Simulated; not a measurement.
# Ge2O6Li4, r2SCAN: a self-consistent calculation at fixed positions

Program: an electronic-structure code (development build), plane waves with its own PAW datasets. The cell is disordered. It was generated, and needn't be a real material.

## Input

Lengths are in Å, energies in eV and positions fractional. Keys for the starting density, mixing and convergence are left out.

```yaml
crystal:
  lattice:
    - [5.593021, 0.604829, -0.267145]
    - [1.292328, 5.592382, 0.377088]
    - [0.17491, -1.113075, 4.576984]
  atoms:
    - { symbol: Ge, position: [0.495725, 0.559545, 0.734474] }
    - { symbol: Ge, position: [0.672975, 0.6051, 0.259346] }
    - { symbol: O, position: [0.841055, 0.203325, 0.006314] }
    - { symbol: O, position: [0.795275, 0.914593, 0.069927] }
    - { symbol: Li, position: [0.065084, 0.426438, 0.868767] }
    - { symbol: Li, position: [0.024381, 0.112737, 0.420993] }
    - { symbol: Li, position: [0.12108, 0.630904, 0.38965] }
    - { symbol: Li, position: [0.500234, 0.088315, 0.709821] }
    - { symbol: O, position: [0.42956, 0.389134, 0.088996] }
    - { symbol: O, position: [0.619564, 0.189572, 0.316887] }
    - { symbol: O, position: [0.803178, 0.739623, 0.697592] }
    - { symbol: O, position: [0.389825, 0.90363, 0.049003] }
kpoints:
  mp_grid: { grid: [4, 4, 4], shift: [0.5, 0.5, 0.0] }
magnetization:
  spin_polarized: false
scf:
  occupations: { method: fermi_dirac, width: 0.0346 }
  lower_state_search: "off"
hamiltonian:
  pseudopotentials: { kind: paw }
  xc: r2scan
basis:
  ecutwfc: 500
```

## Result

- Free energy: -12823.7296 eV per cell, -1068.6441 eV per atom (its zero depends on the PAW datasets)
- Energy extrapolated to zero smearing: -12823.7273 eV per cell
- Valence electrons: 76
- k-points at the start of the run: 32
- Spin: not polarised

Electrons near each atom are the smooth valence density's integral over a sphere (radii in Å: Ge 1.40, O 0.95, Li 1.40). The spheres may overlap, only waves up to 11 Å⁻¹ are summed, and the values aren't ionic charges.

| Atom | Electrons |
|---|---|
| Ge 1 | 12.83 |
| Ge 2 | 12.83 |
| O 3 | 5.44 |
| O 4 | 5.35 |
| Li 5 | 2.79 |
| Li 6 | 2.49 |
| Li 7 | 2.75 |
| Li 8 | 2.82 |
| O 9 | 5.54 |
| O 10 | 5.43 |
| O 11 | 5.51 |
| O 12 | 5.47 |

Long-wave Fourier components of the smooth valence density, as the integral over the cell of the density times exp(-iG·r), in electrons:

| h k l | d, Å | Re | Im |
|---|---|---|---|
| 0 1 0 | 5.375 | -12.4 | 7.33 |
| 1 0 0 | 5.327 | -20.7 | 20.3 |
| 0 0 1 | 4.654 | 11.5 | -5.35 |
| 1 1 0 | 4.599 | 7.57 | -4.06 |
| 0 1 -1 | 3.824 | 9.18 | 0.63 |
| 1 0 1 | 3.536 | 5.49 | 0.09 |
| 1 1 -1 | 3.482 | 3.43 | -1.59 |
| 1 0 -1 | 3.474 | -9.60 | 1.09 |
| 1 -1 0 | 3.289 | 15.4 | 2.37 |
| 0 1 1 | 3.276 | 0.83 | -7.01 |
| 1 1 1 | 3.095 | 0.16 | 1.48 |
| 1 -1 1 | 2.831 | -8.58 | 9.21 |
| 1 2 0 | 2.789 | 2.21 | -1.86 |
| 2 1 0 | 2.769 | -6.40 | 2.13 |

This state isn't known to be the ground state.
